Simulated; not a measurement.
# Ca2H2Cl2HgEu, PBE: a self-consistent calculation at fixed positions

Program: an electronic-structure code (development build), plane waves with its own PAW datasets. The cell is a stack of two films. It was generated, and needn't be a real material.

## Input

Lengths are in Å, energies in eV and positions fractional. Keys for the starting density, mixing and convergence are left out.

```yaml
crystal:
  lattice:
    - [3.997003, -0.049166, -0.01871]
    - [-0.049166, 3.919734, 0.047411]
    - [-0.053877, 0.136528, 11.265429]
  atoms:
    - { symbol: Ca, position: [0.03945, 0.155921, 0.397523] }
    - { symbol: Ca, position: [0.552137, 0.62651, 0.207824] }
    - { symbol: H, position: [0.981317, 0.564548, 0.308189] }
    - { symbol: H, position: [0.509095, 0.180522, 0.297871] }
    - { symbol: Cl, position: [0.010402, 0.075561, 0.137116] }
    - { symbol: Cl, position: [0.457431, 0.678511, 0.490835] }
    - { symbol: Hg, position: [0.690401, 0.531987, 0.884288] }
    - { symbol: Eu, position: [0.185142, 0.123569, 0.694161] }
kpoints:
  mp_grid: { grid: [5, 5, 2], shift: [0.5, 0.5, 0.5] }
magnetization:
  spin_polarized: false
scf:
  occupations: { method: fermi_dirac }
  lower_state_search: "off"
hamiltonian:
  pseudopotentials: { kind: paw }
  xc: pbe
basis:
  ecutwfc: 420
```

## Result

- Free energy: -28404.6096 eV per cell, -3550.5762 eV per atom (its zero depends on the PAW datasets)
- Energy extrapolated to zero smearing: -28404.1265 eV per cell
- Valence electrons: 73
- k-points at the start of the run: 25
- Spin: not polarised

Electrons near each atom are the smooth valence density's integral over a sphere (radii in Å: Ca 1.40, H 0.66, Cl 1.28, Hg 1.40, Eu 1.40). The spheres may overlap, only waves up to 11 Å⁻¹ are summed, and the values aren't ionic charges.

| Atom | Electrons |
|---|---|
| Ca 1 | 8.60 |
| Ca 2 | 8.53 |
| H 3 | 0.73 |
| H 4 | 0.70 |
| Cl 5 | 6.26 |
| Cl 6 | 6.25 |
| Hg 7 | 18.50 |
| Eu 8 | 14.72 |

Long-wave Fourier components of the smooth valence density, as its integral over the cell times exp(-iG·r), in electrons:

| h k l | d, Å | Re | Im |
|---|---|---|---|
| 0 0 1 | 11.263 | 0.88 | 5.86 |
| 0 0 2 | 5.631 | -10.1 | 8.12 |
| 1 0 0 | 3.996 | -0.44 | 2.35 |
| 0 1 0 | 3.918 | -5.56 | -4.45 |
| 1 0 -1 | 3.777 | -6.73 | 17.0 |
| 1 0 1 | 3.755 | -3.36 | 16.2 |
| 0 0 3 | 3.754 | -7.46 | 2.64 |
| 0 1 1 | 3.728 | -7.80 | 3.01 |
| 0 1 -1 | 3.673 | -17.6 | 7.39 |
| 1 0 -2 | 3.273 | 14.8 | 8.76 |
| 0 1 2 | 3.253 | -6.79 | -11.5 |
| 1 0 2 | 3.245 | -17.6 | 2.06 |
| 0 1 -2 | 3.180 | -2.07 | 20.9 |
| 1 -1 0 | 2.833 | 26.2 | -4.09 |

This state isn't known to be the ground state.
